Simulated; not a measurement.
# Ge4Rh4Lu4, a composed functional: a self-consistent calculation at fixed positions

Program: an electronic-structure code (development build), plane waves with its own PAW datasets. The cell is a slab in vacuum. It was generated, and needn't be a real material.

## Input

Lengths are in Å, energies in eV and positions fractional. Keys for the starting density, mixing and convergence are left out.

```yaml
crystal:
  lattice:
    - [8.099484, 0.0, 0.0]
    - [-0.123062, -7.586864, 0.0]
    - [0.0, 0.0, 10.921831]
  atoms:
    - { symbol: Ge, position: [0.625553, 0.588533, 0.232095] }
    - { symbol: Ge, position: [0.668254, 0.089308, 0.045791] }
    - { symbol: Ge, position: [0.224522, 0.869695, 0.073623] }
    - { symbol: Ge, position: [0.046159, 0.401643, 0.211331] }
    - { symbol: Rh, position: [0.127378, 0.567088, 0.022813] }
    - { symbol: Rh, position: [0.15145, 0.045148, 0.243573] }
    - { symbol: Rh, position: [0.503035, 0.926727, 0.189937] }
    - { symbol: Rh, position: [0.769085, 0.438346, 0.087492] }
    - { symbol: Lu, position: [0.373161, 0.2982, 0.148652] }
    - { symbol: Lu, position: [0.894426, 0.799158, 0.139802] }
    - { symbol: Lu, position: [0.751884, 0.177083, 0.323367] }
    - { symbol: Lu, position: [0.247463, 0.684329, 0.31062] }
kpoints:
  mp_grid: { grid: [3, 3, 1], shift: [0.5, 0.5, 0.0] }
magnetization:
  spin_polarized: false
scf:
  occupations: { method: fermi_dirac }
  lower_state_search: "off"
hamiltonian:
  pseudopotentials: { kind: paw }
  xc: { exchange: b88, correlation: lyp }
basis:
  ecutwfc: 420
```

## Result

- Free energy: -101913.0521 eV per cell, -8492.7543 eV per atom (its zero depends on the PAW datasets)
- Energy extrapolated to zero smearing: -101912.8703 eV per cell
- Valence electrons: 224
- k-points at the start of the run: 5
- Spin: not polarised

Electrons near each atom are the smooth valence density's integral over a sphere (radii in Å: Ge 1.40, Rh 1.40, Lu 1.40). The spheres may overlap, only waves up to 11 Å⁻¹ are summed, and the values aren't ionic charges.

| Atom | Electrons |
|---|---|
| Ge 1 | 13.04 |
| Ge 2 | 12.85 |
| Ge 3 | 13.08 |
| Ge 4 | 12.99 |
| Rh 5 | 16.13 |
| Rh 6 | 16.18 |
| Rh 7 | 16.18 |
| Rh 8 | 16.19 |
| Lu 9 | 22.78 |
| Lu 10 | 22.83 |
| Lu 11 | 22.66 |
| Lu 12 | 22.76 |

Long-wave Fourier components of the smooth valence density, as the integral over the cell of the density times exp(-iG·r), in electrons:

| h k l | d, Å | Re | Im |
|---|---|---|---|
| 0 0 1 | 10.922 | 77.0 | -161 |
| 1 0 0 | 8.098 | 8.02 | -6.57 |
| 0 1 0 | 7.587 | -0.34 | 5.49 |
| 1 0 1 | 6.505 | 0.37 | -1.87 |
| 1 0 -1 | 6.505 | 12.2 | -0.28 |
| 0 1 1 | 6.231 | -4.52 | 2.13 |
| 0 1 -1 | 6.231 | -8.47 | 11.1 |
| 1 -1 0 | 5.582 | -38.2 | -10.8 |
| 1 1 0 | 5.492 | 13.6 | 26.6 |
| 0 0 2 | 5.461 | -49.5 | -63.4 |
| 1 -1 1 | 4.971 | -8.08 | -10.5 |
| 1 -1 -1 | 4.971 | 2.77 | -39.1 |
| 1 1 1 | 4.907 | -17.7 | 7.16 |
| 1 1 -1 | 4.907 | -32.2 | 29.7 |

This state isn't known to be the ground state.
